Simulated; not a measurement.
# N4Be4Ca2, PBE: a self-consistent calculation at fixed positions

Program: an electronic-structure code (development build), plane waves with its own PAW datasets. The cell is disordered. It was generated, and needn't be a real material.

## Input

Lengths are in Å, energies in eV and positions fractional. Keys for the starting density, mixing and convergence are left out.

```yaml
crystal:
  lattice:
    - [4.899801, -0.481995, -0.311707]
    - [-0.207714, 4.640429, -0.072154]
    - [0.09724, -1.149331, 4.908997]
  atoms:
    - { symbol: "N", position: [0.763006, 0.208523, 0.130204] }
    - { symbol: "N", position: [0.756491, 0.937256, 0.825359] }
    - { symbol: "N", position: [0.598416, 0.751479, 0.060453] }
    - { symbol: "N", position: [0.825838, 0.672088, 0.324514] }
    - { symbol: Be, position: [0.005634, 0.128444, 0.386881] }
    - { symbol: Be, position: [0.436401, 0.353756, 0.052936] }
    - { symbol: Be, position: [0.146624, 0.022914, 0.826488] }
    - { symbol: Be, position: [0.450677, 0.63047, 0.69297] }
    - { symbol: Ca, position: [0.498716, 0.080035, 0.480532] }
    - { symbol: Ca, position: [0.964588, 0.50517, 0.847515] }
kpoints:
  mp_grid: { grid: [4, 4, 4], shift: [0.5, 0.0, 0.5] }
magnetization:
  spin_polarized: false
scf:
  occupations: { method: fermi_dirac }
  lower_state_search: "off"
hamiltonian:
  pseudopotentials: { kind: paw }
  xc: pbe
basis:
  ecutwfc: 420
```

## Result

- Free energy: -5530.7510 eV per cell, -553.0751 eV per atom (its zero depends on the PAW datasets)
- Energy extrapolated to zero smearing: -5530.6919 eV per cell
- Valence electrons: 48
- k-points at the start of the run: 32
- Spin: not polarised

Electrons near each atom are the smooth valence density's integral over a sphere (radii in Å: N 1.02, Be 1.31, Ca 1.40). The spheres may overlap, only waves up to 11 Å⁻¹ are summed, and the values aren't ionic charges.

| Atom | Electrons |
|---|---|
| N 1 | 4.76 |
| N 2 | 4.81 |
| N 3 | 4.72 |
| N 4 | 4.48 |
| Be 5 | 1.93 |
| Be 6 | 2.18 |
| Be 7 | 2.10 |
| Be 8 | 2.11 |
| Ca 9 | 8.91 |
| Ca 10 | 8.91 |

Long-wave Fourier components of the smooth valence density, as the integral over the cell of the density times exp(-iG·r), in electrons:

| h k l | d, Å | Re | Im |
|---|---|---|---|
| 0 0 1 | 4.883 | 4.03 | 1.74 |
| 1 0 0 | 4.876 | -1.46 | 14.4 |
| 0 1 0 | 4.454 | 2.57 | 0.96 |
| 0 1 -1 | 3.795 | -5.66 | 5.01 |
| 1 -1 0 | 3.567 | -7.46 | 0.12 |
| 1 0 -1 | 3.553 | 2.99 | 0.20 |
| 1 0 1 | 3.357 | 8.38 | 9.70 |
| 1 -1 1 | 3.125 | -1.09 | 4.42 |
| 1 1 0 | 3.067 | -12.8 | 2.03 |
| 0 1 1 | 2.946 | -6.60 | 0.81 |
| 1 1 -1 | 2.880 | 4.45 | -0.20 |
| 1 -1 -1 | 2.685 | 3.38 | 8.29 |
| 0 0 2 | 2.441 | 1.30 | 5.41 |
| 2 0 0 | 2.438 | 3.29 | 2.58 |

This state isn't known to be the ground state.
